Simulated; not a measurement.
# Nb12Tl4, a composed functional: a self-consistent calculation at fixed positions

Program: an electronic-structure code (development build), plane waves with its own PAW datasets. The cell is a slab in vacuum. It was generated, and needn't be a real material.

## Input

Lengths are in Å, energies in eV and positions fractional. Keys for the starting density, mixing and convergence are left out.

```yaml
crystal:
  lattice:
    - [5.24328, 0.0, 0.0]
    - [-0.005693, 5.250971, 0.0]
    - [0.0, 0.0, 26.20569635]
  atoms:
    - { symbol: Nb, position: [0.494753, 0.261163, 0.37302107] }
    - { symbol: Nb, position: [0.503504, 0.249567, 0.57203797] }
    - { symbol: Nb, position: [0.00194, 0.502229, 0.32435696] }
    - { symbol: Nb, position: [0.00236, 0.489481, 0.52202073] }
    - { symbol: Nb, position: [0.500429, 0.747602, 0.3716469] }
    - { symbol: Nb, position: [0.50905, 0.743876, 0.57396651] }
    - { symbol: Nb, position: [0.993196, 0.496588, 0.42312491] }
    - { symbol: Nb, position: [0.995357, 0.486585, 0.62329505] }
    - { symbol: Nb, position: [0.752962, 0.000276, 0.47142889] }
    - { symbol: Nb, position: [0.746763, 0.99116, 0.6730517] }
    - { symbol: Nb, position: [0.249655, 0.98666, 0.47178336] }
    - { symbol: Nb, position: [0.246968, 0.989003, 0.67214934] }
    - { symbol: Tl, position: [0.98596, 0.996927, 0.37423824] }
    - { symbol: Tl, position: [0.005171, 0.992417, 0.57078681] }
    - { symbol: Tl, position: [0.500306, 0.502314, 0.47205933] }
    - { symbol: Tl, position: [0.495506, 0.49749, 0.67564304] }
kpoints:
  mp_grid: { grid: [4, 4, 1], shift: [0.0, 0.0, 0.0] }
magnetization:
  spin_polarized: false
scf:
  occupations: { method: fermi_dirac }
  lower_state_search: "off"
hamiltonian:
  pseudopotentials: { kind: paw }
  xc: { exchange: { b88: 0.61, slater: 0.39 }, correlation: lda }
efield:
  axis: 3
  dipole_correction: true
  amplitude: 0.223
basis:
  ecutwfc: 420
```

## Result

- Free energy: -100195.9916 eV per cell, -6262.2495 eV per atom (its zero depends on the PAW datasets)
- Energy extrapolated to zero smearing: -100195.6410 eV per cell
- Valence electrons: 208
- k-points at the start of the run: 10
- Spin: not polarised

Electrons near each atom are the smooth valence density's integral over a sphere (radii in Å: Nb 1.40, Tl 1.40). The spheres may overlap, only waves up to 11 Å⁻¹ are summed, and the values aren't ionic charges.

| Atom | Electrons |
|---|---|
| Nb 1 | 11.44 |
| Nb 2 | 11.49 |
| Nb 3 | 11.27 |
| Nb 4 | 11.53 |
| Nb 5 | 11.44 |
| Nb 6 | 11.49 |
| Nb 7 | 11.57 |
| Nb 8 | 11.33 |
| Nb 9 | 11.54 |
| Nb 10 | 11.41 |
| Nb 11 | 11.53 |
| Nb 12 | 11.42 |
| Tl 13 | 11.72 |
| Tl 14 | 11.77 |
| Tl 15 | 11.80 |
| Tl 16 | 11.58 |

Long-wave Fourier components of the smooth valence density, as its integral over the cell times exp(-iG·r), in electrons:

| h k l | d, Å | Re | Im |
|---|---|---|---|
| 0 0 1 | 26.206 | -157 | 9.97 |
| 0 0 2 | 13.103 | 47.9 | -5.31 |
| 0 0 3 | 8.735 | 30.9 | -8.43 |
| 0 0 4 | 6.551 | -36.7 | 12.5 |
| 0 1 0 | 5.251 | -1.39 | 1.19 |
| 1 0 0 | 5.243 | 0.06 | 1.27 |
| 0 0 5 | 5.241 | 0.20 | 0.00 |
| 0 1 1 | 5.149 | 0.45 | 9.09 |
| 0 1 -1 | 5.149 | 0.80 | -10.2 |
| 1 0 1 | 5.141 | -0.15 | -10.9 |
| 1 0 -1 | 5.141 | -0.90 | 8.74 |
| 0 1 2 | 4.874 | 0.50 | -7.36 |
| 0 1 -2 | 4.874 | 0.68 | 6.11 |
| 1 0 2 | 4.868 | 0.72 | 6.87 |

This state isn't known to be the ground state.
